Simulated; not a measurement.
# Pb2Pd2O4, r2SCAN: a self-consistent calculation at fixed positions

Program: an electronic-structure code (development build), plane waves with its own PAW datasets. The cell is strained, with displaced atoms. It was generated, and needn't be a real material.

## Input

Lengths are in Å, energies in eV and positions fractional. Keys for the starting density, mixing and convergence are left out.

```yaml
crystal:
  lattice:
    - [0.02778, -0.134256, 4.70293]
    - [4.774887, -2.614089, 2.458358]
    - [4.751295, 2.62134, -2.401963]
  atoms:
    - { symbol: Pb, position: [0.012739, 0.748492, 0.237295] }
    - { symbol: Pb, position: [0.963217, 0.263444, 0.733778] }
    - { symbol: Pd, position: [0.524024, 0.004956, 0.522559] }
    - { symbol: Pd, position: [0.507342, 0.499701, 0.00668] }
    - { symbol: O, position: [0.964902, 0.37662, 0.337763] }
    - { symbol: O, position: [0.531064, 0.130644, 0.1567] }
    - { symbol: O, position: [0.997735, 0.644659, 0.656252] }
    - { symbol: O, position: [0.511333, 0.853537, 0.874878] }
kpoints:
  mp_grid: { grid: [5, 4, 4], shift: [0.5, 0.5, 0.0] }
magnetization:
  spin_polarized: false
scf:
  occupations: { method: fermi_dirac, width: 0.0121 }
  lower_state_search: "off"
hamiltonian:
  pseudopotentials: { kind: paw }
  xc: r2scan
basis:
  ecutwfc: 500
```

## Result

- Free energy: -40083.3020 eV per cell, -5010.4128 eV per atom (its zero depends on the PAW datasets)
- Energy extrapolated to zero smearing: -40083.3020 eV per cell
- Valence electrons: 88
- k-points at the start of the run: 40
- Spin: not polarised

Electrons near each atom are the smooth valence density's integral over a sphere (radii in Å: Pb 1.40, Pd 1.40, O 0.95). The spheres may overlap, only waves up to 11 Å⁻¹ are summed, and the values aren't ionic charges.

| Atom | Electrons |
|---|---|
| Pb 1 | 12.19 |
| Pb 2 | 12.06 |
| Pd 3 | 17.56 |
| Pd 4 | 17.85 |
| O 5 | 5.81 |
| O 6 | 5.70 |
| O 7 | 5.76 |
| O 8 | 5.76 |

Long-wave Fourier components of the smooth valence density, as the integral over the cell of the density times exp(-iG·r), in electrons:

| h k l | d, Å | Re | Im |
|---|---|---|---|
| 0 1 1 | 4.763 | -13.4 | 4.48 |
| 0 0 1 | 4.496 | 0.83 | 0.64 |
| 0 1 0 | 4.489 | -1.20 | 0.37 |
| 1 1 0 | 4.232 | -9.70 | 2.25 |
| 1 0 -1 | 4.192 | -10.4 | -0.53 |
| 1 1 -1 | 3.560 | 8.62 | 0.50 |
| 1 0 0 | 3.355 | -8.59 | 6.03 |
| 1 2 0 | 2.862 | -36.2 | 2.79 |
| 1 0 -2 | 2.841 | -37.6 | -0.60 |
| 1 1 1 | 2.756 | 33.4 | -3.23 |
| 1 -1 -1 | 2.730 | 34.3 | 0.15 |
| 0 1 2 | 2.697 | 0.54 | -1.56 |
| 0 2 1 | 2.692 | -0.77 | 0.91 |
| 1 2 1 | 2.645 | 15.2 | -3.55 |

This state isn't known to be the ground state.
